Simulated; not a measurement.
# P2Zn2K2, r2SCAN: a self-consistent calculation at fixed positions

Program: an electronic-structure code (development build), plane waves with its own PAW datasets. The cell is strained, with displaced atoms. It was generated, and needn't be a real material.

## Input

Lengths are in Å, energies in eV and positions fractional. Keys for the starting density, mixing and convergence are left out.

```yaml
crystal:
  lattice:
    - [2.018124, 3.531154, -0.003376]
    - [-2.120576, 3.590305, 0.039467]
    - [-0.106217, 0.051659, 10.220871]
  atoms:
    - { symbol: P, position: [0.264008, 0.305361, 0.248639] }
    - { symbol: P, position: [0.741262, 0.647445, 0.755059] }
    - { symbol: Zn, position: [0.253895, 0.368615, 0.774775] }
    - { symbol: Zn, position: [0.647402, 0.655325, 0.238241] }
    - { symbol: K, position: [0.011813, 0.990377, 0.019939] }
    - { symbol: K, position: [0.115606, 0.969642, 0.497068] }
kpoints:
  mp_grid: { grid: [5, 5, 2], shift: [0.5, 0.5, 0.5] }
magnetization:
  spin_polarized: false
scf:
  occupations: { method: fermi_dirac }
  lower_state_search: "off"
hamiltonian:
  pseudopotentials: { kind: paw }
  xc: r2scan
basis:
  ecutwfc: 500
```

## Result

- Free energy: -11255.5769 eV per cell, -1875.9295 eV per atom (its zero depends on the PAW datasets)
- Energy extrapolated to zero smearing: -11255.5763 eV per cell
- Valence electrons: 52
- k-points at the start of the run: 25
- Spin: not polarised

Electrons near each atom are the smooth valence density's integral over a sphere (radii in Å: P 1.39, Zn 1.40, K 1.40). The spheres may overlap, only waves up to 11 Å⁻¹ are summed, and the values aren't ionic charges.

| Atom | Electrons |
|---|---|
| P 1 | 4.62 |
| P 2 | 5.02 |
| Zn 3 | 11.75 |
| Zn 4 | 11.44 |
| K 5 | 7.86 |
| K 6 | 7.85 |

Long-wave Fourier components of the smooth valence density, as the integral over the cell of the density times exp(-iG·r), in electrons:

| h k l | d, Å | Re | Im |
|---|---|---|---|
| 0 0 1 | 10.219 | 2.78 | -1.26 |
| 0 0 2 | 5.109 | -13.8 | 0.34 |
| 0 1 0 | 3.622 | -2.32 | 1.94 |
| 1 1 0 | 3.559 | -3.02 | -5.88 |
| 1 0 0 | 3.533 | 4.15 | -6.06 |
| 0 1 1 | 3.439 | 8.48 | -3.60 |
| 0 0 3 | 3.406 | -6.66 | -1.58 |
| 0 1 -1 | 3.389 | -11.1 | 1.26 |
| 1 1 1 | 3.372 | -12.7 | -0.82 |
| 1 0 -1 | 3.353 | -10.2 | -2.02 |
| 1 1 -1 | 3.351 | 11.6 | 6.92 |
| 1 0 1 | 3.326 | 12.0 | 6.96 |
| 0 1 2 | 2.987 | 24.4 | -1.68 |
| 1 1 2 | 2.934 | 17.5 | -2.46 |

This state isn't known to be the ground state.
